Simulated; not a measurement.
# Cu2TmGe2BaIrO3, a composed functional: a self-consistent calculation at fixed positions

Program: an electronic-structure code (development build), plane waves with its own PAW datasets. The cell is a stack of two films. It was generated, and needn't be a real material.

## Input

Lengths are in Å, energies in eV and positions fractional. Keys for the starting density, mixing and convergence are left out.

```yaml
crystal:
  lattice:
    - [3.97304, -0.06682, -0.021024]
    - [0.06682, -3.980156, 0.049531]
    - [-0.053304, -0.125581, 10.226709]
  atoms:
    - { symbol: Cu, position: [0.407098, 0.902034, 0.438521] }
    - { symbol: Cu, position: [0.325815, 0.99225, 0.193671] }
    - { symbol: Tm, position: [0.815921, 0.467802, 0.318751] }
    - { symbol: Ge, position: [0.850902, 0.95883, 0.074629] }
    - { symbol: Ge, position: [0.358519, 0.46631, 0.062744] }
    - { symbol: Ba, position: [0.635018, 0.213633, 0.857379] }
    - { symbol: Ir, position: [0.212259, 0.626047, 0.661801] }
    - { symbol: O, position: [0.169111, 0.171393, 0.647337] }
    - { symbol: O, position: [0.678777, 0.722639, 0.661708] }
    - { symbol: O, position: [0.126272, 0.636799, 0.850633] }
kpoints:
  mp_grid: { grid: [5, 5, 2], shift: [0.5, 0.0, 0.0] }
magnetization:
  spin_polarized: false
scf:
  occupations: { method: methfessel_paxton, width: 0.1881 }
hamiltonian:
  pseudopotentials: { kind: paw }
  xc: { exchange: r2scan, correlation: pbesol }
basis:
  ecutwfc: 500
```

## Result

- Free energy: -54462.2669 eV per cell, -5446.2267 eV per atom (its zero depends on the PAW datasets)
- Energy extrapolated to zero smearing: -54462.2494 eV per cell
- Valence electrons: 134
- k-points at the start of the run: 26
- Spin: not polarised

Electrons near each atom are the smooth valence density's integral over a sphere (radii in Å: Cu 1.40, Tm 1.40, Ge 1.40, Ba 1.40, Ir 1.40, O 0.95). The spheres may overlap, only waves up to 11 Å⁻¹ are summed, and the values aren't ionic charges.

| Atom | Electrons |
|---|---|
| Cu 1 | 18.38 |
| Cu 2 | 19.01 |
| Tm 3 | 20.83 |
| Ge 4 | 13.26 |
| Ge 5 | 13.12 |
| Ba 6 | 7.67 |
| Ir 7 | 16.52 |
| O 8 | 5.74 |
| O 9 | 5.72 |
| O 10 | 5.68 |

Long-wave Fourier components of the smooth valence density, as its integral over the cell times exp(-iG·r), in electrons:

| h k l | d, Å | Re | Im |
|---|---|---|---|
| 0 0 1 | 10.224 | -1.54 | -20.4 |
| 0 0 2 | 5.112 | -11.2 | -13.4 |
| 0 1 0 | 3.978 | 2.49 | 15.1 |
| 1 0 0 | 3.971 | -10.8 | -17.8 |
| 0 1 1 | 3.739 | -3.34 | -24.0 |
| 1 0 -1 | 3.716 | -3.51 | -4.96 |
| 1 0 1 | 3.688 | 12.5 | 10.8 |
| 0 1 -1 | 3.676 | 8.04 | 1.03 |
| 0 0 3 | 3.408 | 14.2 | -15.1 |
| 0 1 2 | 3.178 | 14.6 | -7.73 |
| 1 0 -2 | 3.153 | 11.7 | -0.51 |
| 1 0 2 | 3.119 | -31.5 | -3.54 |
| 0 1 -2 | 3.102 | 5.94 | 14.4 |
| 1 1 0 | 2.859 | -5.26 | -15.3 |

This state isn't known to be the ground state.
